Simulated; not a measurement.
# Si4Er2Pd4, PBE: a self-consistent calculation at fixed positions

Program: an electronic-structure code (development build), plane waves with its own PAW datasets. The cell is strained, with displaced atoms. It was generated, and needn't be a real material.

## Input

Lengths are in Å, energies in eV and positions fractional. Keys for the starting density, mixing and convergence are left out.

```yaml
crystal:
  lattice:
    - [-2.093064, 6.005788, 5.028668]
    - [4.11679, -0.013661, -0.011716]
    - [2.065742, 2.077284, -5.133366]
  atoms:
    - { symbol: Si, position: [0.192258, 0.370001, 0.456054] }
    - { symbol: Si, position: [0.674402, 0.345336, 0.931747] }
    - { symbol: Si, position: [0.314183, 0.606117, 0.067768] }
    - { symbol: Si, position: [0.789738, 0.591198, 0.592236] }
    - { symbol: Er, position: [0.016896, 0.97039, 0.003151] }
    - { symbol: Er, position: [0.492523, 0.991623, 0.498523] }
    - { symbol: Pd, position: [0.366224, 0.259586, 0.859438] }
    - { symbol: Pd, position: [0.881178, 0.301901, 0.348811] }
    - { symbol: Pd, position: [0.114619, 0.730657, 0.637985] }
    - { symbol: Pd, position: [0.62135, 0.734645, 0.149436] }
kpoints:
  mp_grid: { grid: [3, 5, 4], shift: [0.5, 0.0, 0.0] }
magnetization:
  spin_polarized: false
scf:
  occupations: { method: fermi_dirac }
  lower_state_search: "off"
hamiltonian:
  pseudopotentials: { kind: paw }
  xc: pbe
basis:
  ecutwfc: 420
```

## Result

- Free energy: -54614.6620 eV per cell, -5461.4662 eV per atom (its zero depends on the PAW datasets)
- Energy extrapolated to zero smearing: -54614.0632 eV per cell
- Valence electrons: 132
- k-points at the start of the run: 31
- Spin: not polarised

Electrons near each atom are the smooth valence density's integral over a sphere (radii in Å: Si 1.40, Er 1.40, Pd 1.40). The spheres may overlap, only waves up to 11 Å⁻¹ are summed, and the values aren't ionic charges.

| Atom | Electrons |
|---|---|
| Si 1 | 3.89 |
| Si 2 | 3.80 |
| Si 3 | 3.77 |
| Si 4 | 3.61 |
| Er 5 | 19.98 |
| Er 6 | 20.00 |
| Pd 7 | 17.75 |
| Pd 8 | 17.54 |
| Pd 9 | 17.60 |
| Pd 10 | 17.63 |

Long-wave Fourier components of the smooth valence density, as the integral over the cell of the density times exp(-iG·r), in electrons:

| h k l | d, Å | Re | Im |
|---|---|---|---|
| 1 0 0 | 7.449 | 0.69 | -3.65 |
| 0 0 1 | 5.269 | -0.03 | -1.12 |
| 1 0 -1 | 5.100 | -22.9 | -1.95 |
| 1 -1 -1 | 3.825 | 27.8 | -4.60 |
| 0 1 0 | 3.810 | 19.5 | 3.83 |
| 1 0 1 | 3.790 | 33.6 | -0.90 |
| 2 0 0 | 3.724 | 29.3 | -2.41 |
| 1 -1 0 | 3.624 | -1.78 | -6.60 |
| 0 1 1 | 3.611 | 3.07 | 2.31 |
| 2 0 -1 | 3.606 | -2.28 | -1.29 |
| 2 -1 -1 | 3.227 | -0.68 | -6.71 |
| 1 1 0 | 3.199 | -3.96 | -2.22 |
| 2 -1 0 | 2.893 | -13.6 | -9.36 |
| 1 1 1 | 2.874 | -12.8 | 3.20 |

This state isn't known to be the ground state. Spin polarisation was switched off, and a magnetic state may lie much lower.
